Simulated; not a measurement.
# Sb4Ag2Pr2, PBE: a self-consistent calculation at fixed positions

Program: an electronic-structure code (development build), plane waves with its own PAW datasets. The cell is a known structure type with other elements put in, then strained and with its atoms displaced. It was generated, and needn't be a real material.

## Input

Lengths are in Å, energies in eV and positions fractional. Keys for the starting density, mixing and convergence are left out.

```yaml
crystal:
  lattice:
    - [4.334473, -0.007707, 0.13551]
    - [-0.007707, 4.370652, 0.030809]
    - [0.332929, 0.075695, 10.670796]
  atoms:
    - { symbol: Sb, position: [0.774222, 0.279861, 0.003045], spin: 0.0 }
    - { symbol: Sb, position: [0.263602, 0.757709, 0.000403], spin: 0.0 }
    - { symbol: Ag, position: [0.734873, 0.246873, 0.499764], spin: 0.0 }
    - { symbol: Ag, position: [0.278145, 0.748479, 0.519785], spin: 0.0 }
    - { symbol: Sb, position: [0.276864, 0.212303, 0.651497], spin: 0.0 }
    - { symbol: Sb, position: [0.707957, 0.769893, 0.336605], spin: 0.0 }
    - { symbol: Pr, position: [0.238406, 0.20562, 0.232027], spin: 2.0 }
    - { symbol: Pr, position: [0.755219, 0.700158, 0.76485], spin: -2.0 }
kpoints:
  mp_grid: { grid: [4, 4, 2], shift: [0.0, 0.5, 0.0] }
magnetization:
  spin_polarized: true
scf:
  occupations: { method: fermi_dirac }
hamiltonian:
  pseudopotentials: { kind: paw }
  xc: pbe
basis:
  ecutwfc: 420
```

## Result

- Free energy: -54992.2725 eV per cell, -6874.0341 eV per atom (its zero depends on the PAW datasets)
- Energy extrapolated to zero smearing: -54992.0790 eV per cell
- Valence electrons: 124
- k-points at the start of the run: 16
- Spin: collinear
- Total spin moment of the cell: about -0.1 μB

Electrons near each atom are the smooth valence density's integral over a sphere (radii in Å: Sb 1.40, Ag 1.40, Pr 1.40). The spheres may overlap, only waves up to 11 Å⁻¹ are summed, and the values aren't ionic charges. The spin moments are the program's own, from other spheres that don't overlap.

| Atom | Electrons | Spin moment, μB |
|---|---|---|
| Sb 1 | 13.15 | 0.00 |
| Sb 2 | 13.15 | 0.00 |
| Ag 3 | 18.25 | 0.00 |
| Ag 4 | 18.31 | 0.00 |
| Sb 5 | 13.41 | 0.02 |
| Sb 6 | 13.27 | -0.02 |
| Pr 7 | 10.45 | 2.07 |
| Pr 8 | 10.44 | -2.13 |

Long-wave Fourier components of the smooth valence density, as its integral over the cell times exp(-iG·r), in electrons:

| h k l | d, Å | Re | Im |
|---|---|---|---|
| 0 0 1 | 10.654 | -21.2 | 1.36 |
| 0 0 2 | 5.327 | 28.5 | -5.65 |
| 0 1 0 | 4.370 | 2.43 | 0.34 |
| 1 0 0 | 4.328 | -7.42 | -0.13 |
| 1 0 1 | 4.100 | 11.7 | 0.54 |
| 0 1 1 | 4.064 | -2.87 | -3.01 |
| 0 1 -1 | 4.023 | -4.87 | 4.33 |
| 1 0 -1 | 3.925 | 2.86 | -0.03 |
| 0 0 3 | 3.551 | 8.44 | 6.55 |
| 1 0 2 | 3.467 | -25.6 | -1.07 |
| 0 1 2 | 3.403 | -19.4 | -3.44 |
| 0 1 -2 | 3.355 | 14.6 | 0.15 |
| 1 0 -2 | 3.261 | 20.6 | -0.53 |
| 1 -1 0 | 3.082 | -15.8 | -1.91 |

This state isn't known to be the ground state. An open f shell has many self-consistent states, and a run often ends in a higher one.
